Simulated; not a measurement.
# YbSn2, a composed functional: a self-consistent calculation at fixed positions

Program: an electronic-structure code (development build), plane waves with its own PAW datasets. The cell is a known structure type with other elements put in, then strained and with its atoms displaced. It was generated, and needn't be a real material.

## Input

Lengths are in Å, energies in eV and positions fractional. Keys for the starting density, mixing and convergence are left out.

```yaml
crystal:
  lattice:
    - [2.089404, 3.617848, 0.001732]
    - [-2.123473, 3.637517, -0.005167]
    - [0.007504, -0.002157, 4.595798]
  atoms:
    - { symbol: Yb, position: [0.025016, 0.967711, 0.013859] }
    - { symbol: Sn, position: [0.376873, 0.308575, 0.471915] }
    - { symbol: Sn, position: [0.692647, 0.665255, 0.504924] }
kpoints:
  mp_grid: { grid: [5, 5, 4], shift: [0.0, 0.5, 0.0] }
magnetization:
  spin_polarized: false
scf:
  occupations: { method: fermi_dirac }
  lower_state_search: "off"
hamiltonian:
  pseudopotentials: { kind: paw }
  xc: { exchange: { pbe: 0.16, rpw86: 0.84 }, correlation: pbe }
basis:
  ecutwfc: 420
```

## Result

- Free energy: -25981.9397 eV per cell, -8660.6466 eV per atom (its zero depends on the PAW datasets)
- Energy extrapolated to zero smearing: -25981.9148 eV per cell
- Valence electrons: 52
- k-points at the start of the run: 51
- Spin: not polarised

Electrons near each atom are the smooth valence density's integral over a sphere (radii in Å: Yb 1.40, Sn 1.40). The spheres may overlap, only waves up to 11 Å⁻¹ are summed, and the values aren't ionic charges.

| Atom | Electrons |
|---|---|
| Yb 1 | 22.11 |
| Sn 2 | 12.88 |
| Sn 3 | 12.88 |

Long-wave Fourier components of the smooth valence density, as its integral over the cell times exp(-iG·r), in electrons:

| h k l | d, Å | Re | Im |
|---|---|---|---|
| 0 0 1 | 4.596 | -1.53 | -3.31 |
| 0 1 0 | 3.658 | 9.55 | 3.00 |
| 1 0 0 | 3.628 | 7.79 | -0.58 |
| 1 1 0 | 3.628 | 8.42 | 2.17 |
| 0 1 -1 | 2.867 | 23.6 | 4.66 |
| 0 1 1 | 2.857 | 21.1 | 2.65 |
| 1 0 1 | 2.851 | 22.5 | -4.90 |
| 1 1 -1 | 2.849 | 22.2 | 0.76 |
| 1 1 1 | 2.846 | 25.3 | -1.26 |
| 1 0 -1 | 2.845 | 25.3 | -3.92 |
| 0 0 2 | 2.298 | 25.4 | -0.60 |
| 1 -1 0 | 2.106 | 22.3 | -7.70 |
| 1 2 0 | 2.106 | 23.3 | 2.50 |
| 2 1 0 | 2.089 | 22.7 | -5.20 |

This state isn't known to be the ground state.
